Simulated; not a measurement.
# ZrNi2, a composed functional: a self-consistent calculation at fixed positions

Program: an electronic-structure code (development build), plane waves with its own PAW datasets. The cell is a crystal's, with a point defect. It was generated, and needn't be a real material.

## Input

Lengths are in Å, energies in eV and positions fractional. Keys for the starting density, mixing and convergence are left out.

```yaml
crystal:
  lattice:
    - [-0.009991, 3.034858, 3.020595]
    - [3.020772, -0.003608, 3.014211]
    - [3.014702, 3.022404, 0.002463]
  atoms:
    - { symbol: Zr, position: [0.530085, 0.552285, 0.475504] }
    - { symbol: Ni, position: [0.192401, 0.238455, 0.296586] }
    - { symbol: Ni, position: [0.767761, 0.716848, 0.780747] }
kpoints:
  mp_grid: { grid: [5, 5, 5], shift: [0.5, 0.0, 0.5] }
magnetization:
  spin_polarized: false
scf:
  occupations: { method: cold, width: 0.1489 }
  lower_state_search: "off"
hamiltonian:
  pseudopotentials: { kind: paw }
  xc: { exchange: { slater: 0.86, pbe: 0.14 }, correlation: lyp }
basis:
  ecutwfc: 420
```

## Result

- Free energy: -15564.5704 eV per cell, -5188.1901 eV per atom (its zero depends on the PAW datasets)
- Energy extrapolated to zero smearing: -15564.5680 eV per cell
- Valence electrons: 48
- k-points at the start of the run: 63
- Spin: not polarised

Electrons near each atom are the smooth valence density's integral over a sphere (radii in Å: Zr 1.40, Ni 1.38). The spheres may overlap, only waves up to 11 Å⁻¹ are summed, and the values aren't ionic charges.

| Atom | Electrons |
|---|---|
| Zr 1 | 10.21 |
| Ni 2 | 17.65 |
| Ni 3 | 17.61 |

Long-wave Fourier components of the smooth valence density, as its integral over the cell times exp(-iG·r), in electrons:

| h k l | d, Å | Re | Im |
|---|---|---|---|
| 1 0 0 | 3.502 | 0.06 | 2.15 |
| 0 1 0 | 3.492 | -8.42 | 1.92 |
| 1 1 1 | 3.486 | -9.84 | 2.34 |
| 0 0 1 | 3.483 | -8.14 | -0.69 |
| 1 0 1 | 3.030 | -20.7 | 2.94 |
| 0 1 1 | 3.023 | -21.1 | 1.76 |
| 1 1 0 | 3.016 | -20.7 | -10.1 |
| 1 -1 0 | 2.146 | 24.6 | 0.19 |
| 2 1 1 | 2.141 | 23.5 | 1.16 |
| 1 0 -1 | 2.136 | 23.1 | 6.41 |
| 0 1 -1 | 2.135 | 23.6 | 6.56 |
| 1 1 2 | 2.134 | 25.0 | -5.56 |
| 1 2 1 | 2.134 | 24.5 | 1.25 |
| 2 0 1 | 1.831 | -10.4 | 0.46 |

This state isn't known to be the ground state.
